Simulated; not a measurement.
# Eu2Pd6B2, PBE: a self-consistent calculation at fixed positions

Program: an electronic-structure code (development build), plane waves with its own PAW datasets. The cell is strained, with displaced atoms. It was generated, and needn't be a real material.

## Input

Lengths are in Å, energies in eV and positions fractional. Keys for the starting density, mixing and convergence are left out.

```yaml
crystal:
  lattice:
    - [4.364826, -0.042752, -4.326287]
    - [-0.066444, 4.261374, -0.023692]
    - [4.134451, -0.090136, 4.095913]
  atoms:
    - { symbol: Eu, position: [0.998644, 0.0163, 0.013329] }
    - { symbol: Eu, position: [0.506216, 0.998395, 0.516153] }
    - { symbol: Pd, position: [0.247439, 0.495801, 0.757137] }
    - { symbol: Pd, position: [0.743206, 0.497992, 0.255706] }
    - { symbol: Pd, position: [0.989277, 0.009675, 0.492874] }
    - { symbol: Pd, position: [0.498597, 0.99803, 0.014422] }
    - { symbol: Pd, position: [0.250883, 0.506906, 0.258347] }
    - { symbol: Pd, position: [0.754096, 0.493483, 0.743389] }
    - { symbol: B, position: [0.007269, 0.519992, 0.501633] }
    - { symbol: B, position: [0.503909, 0.490641, 0.999186] }
kpoints:
  mp_grid: { grid: [3, 4, 3], shift: [0.0, 0.5, 0.5] }
magnetization:
  spin_polarized: false
scf:
  occupations: { method: fermi_dirac }
  lower_state_search: "off"
hamiltonian:
  pseudopotentials: { kind: paw }
  xc: pbe
basis:
  ecutwfc: 420
```

## Result

- Free energy: -59673.7343 eV per cell, -5967.3734 eV per atom (its zero depends on the PAW datasets)
- Energy extrapolated to zero smearing: -59672.8245 eV per cell
- Valence electrons: 148
- k-points at the start of the run: 18
- Spin: not polarised

Electrons near each atom are the smooth valence density's integral over a sphere (radii in Å: Eu 1.40, Pd 1.40, B 1.15). The spheres may overlap, only waves up to 11 Å⁻¹ are summed, and the values aren't ionic charges.

| Atom | Electrons |
|---|---|
| Eu 1 | 14.85 |
| Eu 2 | 14.87 |
| Pd 3 | 17.54 |
| Pd 4 | 17.55 |
| Pd 5 | 17.55 |
| Pd 6 | 17.53 |
| Pd 7 | 17.57 |
| Pd 8 | 17.56 |
| B 9 | 3.26 |
| B 10 | 3.19 |

Long-wave Fourier components of the smooth valence density, as its integral over the cell times exp(-iG·r), in electrons:

| h k l | d, Å | Re | Im |
|---|---|---|---|
| 1 0 0 | 6.145 | -0.14 | 1.56 |
| 0 0 1 | 5.818 | -1.38 | -1.86 |
| 0 1 0 | 4.260 | -8.03 | -2.23 |
| 1 0 1 | 4.243 | -7.96 | -2.66 |
| 1 0 -1 | 4.206 | -7.93 | -1.98 |
| 1 -1 0 | 3.524 | -1.01 | 3.21 |
| 0 1 -1 | 3.488 | -0.11 | 0.98 |
| 1 1 0 | 3.478 | 0.98 | -0.53 |
| 0 1 1 | 3.388 | 2.14 | -2.16 |
| 2 0 0 | 3.072 | -1.38 | 0.33 |
| 1 -1 1 | 3.055 | -1.23 | -1.89 |
| 1 1 -1 | 3.012 | -1.44 | 1.89 |
| 1 -1 -1 | 2.974 | -1.47 | 1.75 |
| 1 1 1 | 2.960 | -1.75 | -3.63 |

This state isn't known to be the ground state.
